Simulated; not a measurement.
# La3In, a composed functional: a self-consistent calculation at fixed positions

Program: an electronic-structure code (development build), plane waves with its own PAW datasets. The cell matches entry 1538091 of the Crystallography Open Database, at 0.991 times its volume per atom.

## Input

Lengths are in Å, energies in eV and positions fractional. Keys for the starting density, mixing and convergence are left out.

```yaml
crystal:
  lattice:
    - [5.09442753, 0.0, 0.0]
    - [0.0, 5.09442753, 0.0]
    - [0.0, 0.0, 5.09442753]
  atoms:
    - { symbol: La, position: [0.0, 0.5, 0.5] }
    - { symbol: La, position: [0.5, 0.0, 0.5] }
    - { symbol: La, position: [0.5, 0.5, 0.0] }
    - { symbol: In, position: [0.0, 0.0, 0.0] }
kpoints:
  mp_grid: { grid: [4, 4, 4], shift: [0.0, 0.0, 0.0] }
magnetization:
  spin_polarized: true
scf:
  occupations: { method: fermi_dirac }
hamiltonian:
  pseudopotentials: { kind: paw }
  xc:
    exchange: { pbe: { weight: 1.0, kappa: 1.044, mu: 0.1115 } }
    correlation: { pbe: 1.0 }
basis:
  ecutwfc: 420
```

## Result

- Free energy: -23924.1741 eV per cell, -5981.0435 eV per atom (its zero depends on the PAW datasets)
- Energy extrapolated to zero smearing: -23924.0676 eV per cell
- Valence electrons: 46
- k-points at the start of the run: 10
- Spin: collinear, with every site's spin moment under 0.01 μB

Electrons near each atom are the smooth valence density's integral over a sphere (radii in Å: La 1.40, In 1.40). The spheres may overlap, only waves up to 11 Å⁻¹ are summed, and the values aren't ionic charges.

| Atom | Electrons |
|---|---|
| La 1 | 8.26 |
| La 2 | 8.26 |
| La 3 | 8.26 |
| In 4 | 11.44 |

Long-wave Fourier components of the smooth valence density, as its integral over the cell times exp(-iG·r), in electrons:

| h k l | d, Å | Re | Im |
|---|---|---|---|
| 0 0 1 | 5.094 | 3.14 | 0.00 |
| 0 1 0 | 5.094 | 3.14 | 0.00 |
| 1 0 0 | 5.094 | 3.14 | 0.00 |
| 0 1 1 | 3.602 | 3.57 | 0.00 |
| 0 1 -1 | 3.602 | 3.57 | 0.00 |
| 1 0 1 | 3.602 | 3.57 | 0.00 |
| 1 0 -1 | 3.602 | 3.57 | 0.00 |
| 1 1 0 | 3.602 | 3.57 | 0.00 |
| 1 -1 0 | 3.602 | 3.57 | 0.00 |
| 1 1 1 | 2.941 | 18.7 | 0.00 |
| 1 1 -1 | 2.941 | 18.7 | 0.00 |
| 1 -1 1 | 2.941 | 18.7 | 0.00 |
| 1 -1 -1 | 2.941 | 18.7 | 0.00 |
| 0 0 2 | 2.547 | 15.0 | 0.00 |

This state isn't known to be the ground state.
